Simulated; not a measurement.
# Cu2O4Cr2, PBE +U: a self-consistent calculation at fixed positions

Program: an electronic-structure code (development build), plane waves with its own PAW datasets. The cell matches entry 8104065 of the Crystallography Open Database, at 0.986 times its volume per atom.

## Input

Lengths are in Å, energies in eV and positions fractional. Keys for the starting density, mixing and convergence are left out.

```yaml
crystal:
  lattice:
    - [2.9604018, 0.0, 0.0]
    - [-1.4802009, 2.56378361, 0.0]
    - [0.0, 0.0, 11.3478751]
  atoms:
    - { symbol: Cu, position: [0.3333, 0.6667, 0.25] }
    - { symbol: Cu, position: [0.6666, 0.3333, 0.75] }
    - { symbol: O, position: [0.3333, 0.6667, 0.0881] }
    - { symbol: O, position: [0.6666, 0.3333, 0.5881] }
    - { symbol: O, position: [0.3333, 0.6667, 0.4119] }
    - { symbol: O, position: [0.6667, 0.3334, 0.9119] }
    - { symbol: Cr, position: [0.0, 0.0, 0.0] }
    - { symbol: Cr, position: [0.0, 0.0, 0.5] }
kpoints:
  mp_grid: { grid: [7, 7, 2], shift: [0.0, 0.0, 0.0] }
magnetization:
  spin_polarized: true
scf:
  occupations: { method: fermi_dirac }
hamiltonian:
  pseudopotentials: { kind: paw }
  xc: pbe
  hubbard:
    projectors: all-electron-ortho-atomic
    sites:
      - { species: Cr, l: d, u_eff: 3.62 }
      - { species: Cu, l: d, u_eff: 1.11 }
basis:
  ecutwfc: 420
```

## Result

- Free energy: -22272.5951 eV per cell, -2784.0744 eV per atom (its zero depends on the PAW datasets)
- Energy extrapolated to zero smearing: -22272.5951 eV per cell
- Valence electrons: 90
- k-points at the start of the run: 50
- Spin: collinear
- Total spin moment of the cell: about 0.0 μB

Electrons near each atom are the smooth valence density's integral over a sphere (radii in Å: Cu 1.40, O 0.95, Cr 1.40). The spheres may overlap, only waves up to 11 Å⁻¹ are summed, and the values aren't ionic charges. The spin moments are the program's own, from other spheres that don't overlap.

| Atom | Electrons | Spin moment, μB |
|---|---|---|
| Cu 1 | 19.02 | 0.00 |
| Cu 2 | 19.02 | 0.00 |
| O 3 | 5.80 | 0.04 |
| O 4 | 5.80 | -0.04 |
| O 5 | 5.80 | -0.04 |
| O 6 | 5.80 | 0.04 |
| Cr 7 | 14.15 | -2.47 |
| Cr 8 | 14.15 | 2.47 |

Long-wave Fourier components of the smooth valence density, as its integral over the cell times exp(-iG·r), in electrons:

| h k l | d, Å | Re | Im |
|---|---|---|---|
| 0 0 2 | 5.674 | -0.60 | 0.00 |
| 0 0 4 | 2.837 | 36.0 | 0.00 |
| 0 1 0 | 2.564 | -4.75 | 0.00 |
| 1 0 0 | 2.564 | -4.76 | -0.01 |
| 1 -1 0 | 2.564 | -4.76 | -0.01 |
| 0 1 1 | 2.501 | 30.0 | 0.00 |
| 0 1 -1 | 2.501 | -30.0 | 0.00 |
| 1 0 1 | 2.501 | -30.0 | -0.01 |
| 1 0 -1 | 2.501 | 30.0 | 0.01 |
| 1 -1 1 | 2.501 | 30.0 | 0.01 |
| 1 -1 -1 | 2.501 | -30.0 | -0.01 |
| 0 1 2 | 2.336 | 24.9 | 0.00 |
| 0 1 -2 | 2.336 | 24.9 | 0.00 |
| 1 0 2 | 2.336 | 24.9 | 0.01 |

This state isn't known to be the ground state.
